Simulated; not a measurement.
# O2, PBE: a self-consistent calculation at fixed positions

Program: an electronic-structure code (development build), plane waves with its own PAW datasets. The system is an isolated atom, molecule or cluster in a periodic box.

## Input

Lengths are in Å, energies in eV and positions fractional. Keys for the starting density, mixing and convergence are left out.

```yaml
crystal:
  lattice:
    - [7.380487, 0.0, 0.0]
    - [0.0, 8.743648, 0.0]
    - [0.0, 0.0, 6.065187]
  atoms:
    - { symbol: O, position: [0.441397, 0.675417, 0.789182] }
    - { symbol: O, position: [0.308491, 0.808616, 0.808954] }
kpoints:
  mp_grid: { grid: [1, 1, 1], shift: [0.0, 0.0, 0.0] }
magnetization:
  spin_polarized: false
scf:
  occupations: { method: fermi_dirac }
  lower_state_search: "off"
hamiltonian:
  pseudopotentials: { kind: paw }
  xc: pbe
basis:
  ecutwfc: 420
```

## Result

- Free energy: -1127.3257 eV per cell, -563.6628 eV per atom (its zero depends on the PAW datasets)
- Energy extrapolated to zero smearing: -1127.1870 eV per cell
- Valence electrons: 12
- k-points at the start of the run: 1
- Spin: not polarised

Electrons near each atom are the smooth valence density's integral over a sphere (radii in Å: O 0.95). The spheres may overlap, only waves up to 11 Å⁻¹ are summed, and the values aren't ionic charges.

| Atom | Electrons |
|---|---|
| O 1 | 5.24 |
| O 2 | 5.24 |

Long-wave Fourier components of the smooth valence density, as its integral over the cell times exp(-iG·r), in electrons:

| h k l | d, Å | Re | Im |
|---|---|---|---|
| 0 1 0 | 8.744 | -0.53 | 10.5 |
| 1 0 0 | 7.380 | -7.28 | -7.28 |
| 0 0 1 | 6.065 | 3.30 | 10.4 |
| 1 1 0 | 5.640 | 7.97 | -7.20 |
| 1 -1 0 | 5.640 | -4.86 | 5.37 |
| 0 1 1 | 4.984 | -8.96 | 2.37 |
| 0 1 -1 | 4.984 | 9.17 | 3.43 |
| 1 0 1 | 4.686 | 4.42 | -8.54 |
| 1 0 -1 | 4.686 | -8.10 | 4.18 |
| 0 2 0 | 4.372 | -6.71 | -0.68 |
| 1 1 1 | 4.130 | 8.46 | 4.93 |
| 1 1 -1 | 4.130 | -4.05 | -8.92 |
| 1 -1 1 | 4.130 | -6.41 | -2.92 |
| 1 -1 -1 | 4.130 | 3.09 | 5.31 |

This state isn't known to be the ground state.
